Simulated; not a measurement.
# Be2Ni2, PBEsol: a self-consistent calculation at fixed positions

Program: an electronic-structure code (development build), plane waves with its own PAW datasets. The cell is a known structure type with other elements put in, at an estimated volume, with no exact symmetry. It was generated, and needn't be a real material.

## Input

Lengths are in Å, energies in eV and positions fractional. Keys for the starting density, mixing and convergence are left out.

```yaml
crystal:
  lattice:
    - [2.646564, -0.053482, 0.008588]
    - [-0.106964, 5.284516, 0.042608]
    - [0.008588, 0.021304, 2.679962]
  atoms:
    - { symbol: Be, position: [0.915879, 0.4895045, 0.995051] }
    - { symbol: Ni, position: [0.481507, 0.287722, 0.422591], spin: 1.95, spin_axis: [-0.88638, 0.24595, -0.39222] }
    - { symbol: Be, position: [0.915879, 0.9895045, 0.995051] }
    - { symbol: Ni, position: [0.481507, 0.787722, 0.422591], spin: 1.95, spin_axis: [0.04237, -0.80056, -0.59775] }
kpoints:
  mp_grid: { grid: [7, 4, 7], shift: [0.5, 0.5, 0.0] }
magnetization:
  noncollinear: true
  spin_orbit: false
scf:
  occupations: { method: methfessel_paxton, width: 0.0445 }
hamiltonian:
  pseudopotentials: { kind: paw }
  xc: pbesol
basis:
  ecutwfc: 420
```

## Result

The moments were held by a constraint that the input above leaves out: spin_locking {"lock_directions": true}.

- Free energy: -11791.4984 eV per cell, -2947.8746 eV per atom (its zero depends on the PAW datasets)
- Energy extrapolated to zero smearing: -11791.4983 eV per cell
- Valence electrons: 40
- k-points at the start of the run: 98
- Spin: spinor wavefunctions, with every site's spin moment under 0.01 μB

Electrons near each atom are the smooth valence density's integral over a sphere (radii in Å: Be 1.31, Ni 1.38). The spheres may overlap, only waves up to 11 Å⁻¹ are summed, and the values aren't ionic charges.

| Atom | Electrons |
|---|---|
| Be 1 | 2.64 |
| Ni 2 | 18.12 |
| Be 3 | 2.64 |
| Ni 4 | 18.12 |

Long-wave Fourier components of the smooth valence density, as its integral over the cell times exp(-iG·r), in electrons:

| h k l | d, Å | Re | Im |
|---|---|---|---|
| 0 0 1 | 2.680 | -21.8 | -12.1 |
| 1 0 0 | 2.645 | -24.6 | -2.44 |
| 0 2 0 | 2.640 | -21.8 | 11.8 |
| 1 -2 0 | 1.908 | 16.7 | 11.1 |
| 0 2 1 | 1.896 | 19.9 | 0.26 |
| 1 0 1 | 1.889 | 16.4 | 11.3 |
| 1 0 -1 | 1.876 | 18.3 | -7.09 |
| 0 2 -1 | 1.866 | 11.2 | -16.0 |
| 1 2 0 | 1.832 | 18.0 | -6.74 |
| 1 -2 -1 | 1.559 | -16.4 | -1.72 |
| 1 -2 1 | 1.549 | -7.80 | -14.4 |
| 1 2 1 | 1.524 | -15.9 | -2.11 |
| 1 2 -1 | 1.501 | -10.6 | 11.6 |
| 0 0 2 | 1.340 | 7.43 | 11.0 |
